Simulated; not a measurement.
# Te4In4Br4, PBE: a self-consistent calculation at fixed positions

Program: an electronic-structure code (development build), plane waves with its own PAW datasets. The cell is a slab in vacuum. It was generated, and needn't be a real material.

## Input

Lengths are in Å, energies in eV and positions fractional. Keys for the starting density, mixing and convergence are left out.

```yaml
crystal:
  lattice:
    - [7.562531, 0.0, 0.0]
    - [3.620199, -7.589875, 0.0]
    - [0.0, 0.0, 23.11328348]
  atoms:
    - { symbol: Te, position: [0.754647, 0.418493, 0.36775389] }
    - { symbol: Te, position: [0.69489, 0.067019, 0.53569743] }
    - { symbol: Te, position: [0.25915, 0.536302, 0.62228784] }
    - { symbol: Te, position: [0.240657, 0.96263, 0.44123676] }
    - { symbol: In, position: [0.832036, 0.145362, 0.42054999] }
    - { symbol: In, position: [0.617974, 0.353273, 0.59602847] }
    - { symbol: In, position: [0.148181, 0.826494, 0.57126268] }
    - { symbol: In, position: [0.368608, 0.595818, 0.40184576] }
    - { symbol: Br, position: [0.811317, 0.926167, 0.37256147] }
    - { symbol: Br, position: [0.743325, 0.544341, 0.54841758] }
    - { symbol: Br, position: [0.254687, 0.07854, 0.63224611] }
    - { symbol: Br, position: [0.299639, 0.403426, 0.46752412] }
kpoints:
  mp_grid: { grid: [3, 3, 1], shift: [0.5, 0.0, 0.0] }
magnetization:
  spin_polarized: false
scf:
  occupations: { method: fermi_dirac }
  lower_state_search: "off"
hamiltonian:
  pseudopotentials: { kind: paw }
  xc: pbe
efield:
  axis: 3
  dipole_correction: true
  amplitude: 0.274
basis:
  ecutwfc: 420
```

## Result

- Free energy: -61445.7014 eV per cell, -5120.4751 eV per atom (its zero depends on the PAW datasets)
- Energy extrapolated to zero smearing: -61445.6951 eV per cell
- Valence electrons: 144
- k-points at the start of the run: 5
- Spin: not polarised

Electrons near each atom are the smooth valence density's integral over a sphere (radii in Å: Te 1.40, In 1.40, Br 1.40). The spheres may overlap, only waves up to 11 Å⁻¹ are summed, and the values aren't ionic charges.

| Atom | Electrons |
|---|---|
| Te 1 | 14.22 |
| Te 2 | 14.06 |
| Te 3 | 14.23 |
| Te 4 | 14.02 |
| In 5 | 11.83 |
| In 6 | 11.57 |
| In 7 | 11.31 |
| In 8 | 11.40 |
| Br 9 | 6.29 |
| Br 10 | 6.09 |
| Br 11 | 5.96 |
| Br 12 | 6.09 |

Long-wave Fourier components of the smooth valence density, as the integral over the cell of the density times exp(-iG·r), in electrons:

| h k l | d, Å | Re | Im |
|---|---|---|---|
| 0 0 1 | 23.113 | -119 | -2.90 |
| 0 0 2 | 11.557 | 57.8 | 3.44 |
| 0 0 3 | 7.704 | 6.57 | -1.19 |
| 0 1 0 | 7.590 | -3.42 | -9.93 |
| 0 1 1 | 7.211 | -3.84 | 5.11 |
| 0 1 -1 | 7.211 | 0.18 | 10.7 |
| 1 0 0 | 6.826 | -8.07 | -0.81 |
| 1 1 0 | 6.711 | 53.4 | 9.88 |
| 1 0 1 | 6.546 | 24.1 | -2.81 |
| 1 0 -1 | 6.546 | -10.4 | 4.52 |
| 1 1 1 | 6.445 | -59.5 | -15.4 |
| 1 1 -1 | 6.445 | -28.9 | -3.63 |
| 0 1 2 | 6.344 | 17.0 | 2.53 |
| 0 1 -2 | 6.344 | 10.8 | -9.04 |

This state isn't known to be the ground state.
